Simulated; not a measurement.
# Si2Rh2Lu, r2SCAN: a self-consistent calculation at fixed positions

Program: an electronic-structure code (development build), plane waves with its own PAW datasets. The cell is a known structure type with other elements put in, at an estimated volume. It was generated, and needn't be a real material.

## Input

Lengths are in Å, energies in eV and positions fractional. Keys for the starting density, mixing and convergence are left out.

```yaml
crystal:
  lattice:
    - [0.0, 4.02496369, 0.0]
    - [4.02496369, 0.0, 0.0]
    - [2.01248235, 2.01248235, -4.89334609]
  atoms:
    - { symbol: Si, position: [0.375, 0.375, 0.25] }
    - { symbol: Si, position: [0.625, 0.625, 0.75] }
    - { symbol: Rh, position: [0.75, 0.25, 0.5] }
    - { symbol: Rh, position: [0.25, 0.75, 0.5] }
    - { symbol: Lu, position: [0.0, 0.0, 0.0] }
kpoints:
  mp_grid: { grid: [5, 5, 4], shift: [0.0, 0.0, 0.5] }
magnetization:
  spin_polarized: false
scf:
  occupations: { method: gaussian, width: 0.0886 }
  lower_state_search: "off"
hamiltonian:
  pseudopotentials: { kind: paw }
  xc: r2scan
basis:
  ecutwfc: 500
```

## Result

- Free energy: -28858.1253 eV per cell, -5771.6251 eV per atom (its zero depends on the PAW datasets)
- Energy extrapolated to zero smearing: -28858.1217 eV per cell
- Valence electrons: 67
- k-points at the start of the run: 30
- Spin: not polarised

Electrons near each atom are the smooth valence density's integral over a sphere (radii in Å: Si 1.40, Rh 1.40, Lu 1.40). The spheres may overlap, only waves up to 11 Å⁻¹ are summed, and the values aren't ionic charges.

| Atom | Electrons |
|---|---|
| Si 1 | 4.02 |
| Si 2 | 4.02 |
| Rh 3 | 16.71 |
| Rh 4 | 16.71 |
| Lu 5 | 22.79 |

Long-wave Fourier components of the smooth valence density, as its integral over the cell times exp(-iG·r), in electrons:

| h k l | d, Å | Re | Im |
|---|---|---|---|
| 0 0 1 | 4.893 | -7.15 | 0.00 |
| 0 1 0 | 3.722 | 16.6 | 0.00 |
| 0 1 1 | 3.722 | 16.6 | 0.00 |
| 1 0 0 | 3.722 | 16.6 | 0.00 |
| 1 0 1 | 3.722 | 16.6 | 0.00 |
| 1 1 1 | 2.846 | -2.11 | 0.00 |
| 1 -1 0 | 2.846 | -2.11 | 0.00 |
| 0 1 2 | 2.534 | 16.2 | 0.00 |
| 0 1 -1 | 2.534 | 16.2 | 0.00 |
| 1 0 2 | 2.534 | 16.2 | 0.00 |
| 1 0 -1 | 2.534 | 16.2 | 0.00 |
| 1 1 0 | 2.460 | 32.6 | 0.00 |
| 1 1 2 | 2.460 | 32.6 | 0.00 |
| 1 -1 1 | 2.460 | 32.6 | 0.00 |

This state isn't known to be the ground state.
